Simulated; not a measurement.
# Li3LaBi2Ca2H2Br2, PBEsol: a self-consistent calculation at fixed positions

Program: an electronic-structure code (development build), plane waves with its own PAW datasets. The cell is a stack of two films. It was generated, and needn't be a real material.

## Input

Lengths are in Å, energies in eV and positions fractional. Keys for the starting density, mixing and convergence are left out.

```yaml
crystal:
  lattice:
    - [8.340929, -0.060812, 0.034816]
    - [-0.586888, -4.319425, -0.003176]
    - [0.034379, 0.001184, 8.593071]
  atoms:
    - { symbol: Li, position: [0.358752, 0.962255, 0.370911] }
    - { symbol: Li, position: [0.072971, 0.302924, 0.383355] }
    - { symbol: Li, position: [0.340919, 0.397116, 0.159011] }
    - { symbol: La, position: [0.696427, 0.616467, 0.391498] }
    - { symbol: Bi, position: [0.070862, 0.75985, 0.195609] }
    - { symbol: Bi, position: [0.586339, 0.077467, 0.085834] }
    - { symbol: Ca, position: [0.410846, 0.869328, 0.657927] }
    - { symbol: Ca, position: [0.129209, 0.376504, 0.846054] }
    - { symbol: H, position: [0.264186, 0.298825, 0.636161] }
    - { symbol: H, position: [0.258157, 0.860506, 0.848459] }
    - { symbol: Br, position: [0.937573, 0.83008, 0.677757] }
    - { symbol: Br, position: [0.585562, 0.333665, 0.848805] }
kpoints:
  mp_grid: { grid: [2, 4, 2], shift: [0.5, 0.0, 0.5] }
magnetization:
  spin_polarized: false
scf:
  occupations: { method: fermi_dirac }
  lower_state_search: "off"
hamiltonian:
  pseudopotentials: { kind: paw }
  xc: pbesol
basis:
  ecutwfc: 420
```

## Result

- Free energy: -40349.4421 eV per cell, -3362.4535 eV per atom (its zero depends on the PAW datasets)
- Energy extrapolated to zero smearing: -40349.3565 eV per cell
- Valence electrons: 86
- k-points at the start of the run: 8
- Spin: not polarised

Electrons near each atom are the smooth valence density's integral over a sphere (radii in Å: Li 1.40, La 1.40, Bi 1.40, Ca 1.40, H 0.66, Br 1.40). The spheres may overlap, only waves up to 11 Å⁻¹ are summed, and the values aren't ionic charges.

| Atom | Electrons |
|---|---|
| Li 1 | 2.66 |
| Li 2 | 2.61 |
| Li 3 | 2.65 |
| La 4 | 8.12 |
| Bi 5 | 12.92 |
| Bi 6 | 13.05 |
| Ca 7 | 8.49 |
| Ca 8 | 8.38 |
| H 9 | 0.61 |
| H 10 | 0.64 |
| Br 11 | 6.06 |
| Br 12 | 6.28 |

Long-wave Fourier components of the smooth valence density, as its integral over the cell times exp(-iG·r), in electrons:

| h k l | d, Å | Re | Im |
|---|---|---|---|
| 0 0 1 | 8.593 | 7.66 | -4.90 |
| 1 0 0 | 8.273 | -4.33 | -3.33 |
| 1 0 1 | 5.984 | 2.41 | -4.55 |
| 1 0 -1 | 5.936 | -7.53 | 1.85 |
| 0 1 0 | 4.324 | 5.29 | 7.47 |
| 0 0 2 | 4.296 | -13.2 | -6.97 |
| 2 0 0 | 4.136 | 12.8 | -20.0 |
| 1 -1 0 | 4.050 | -11.5 | -9.21 |
| 0 1 -1 | 3.863 | -4.32 | -9.28 |
| 0 1 1 | 3.862 | 9.17 | -12.7 |
| 1 0 2 | 3.825 | -13.1 | 14.2 |
| 1 0 -2 | 3.800 | -9.30 | 4.78 |
| 2 0 1 | 3.739 | -5.17 | -17.2 |
| 2 0 -1 | 3.715 | 17.3 | -15.9 |

This state isn't known to be the ground state.
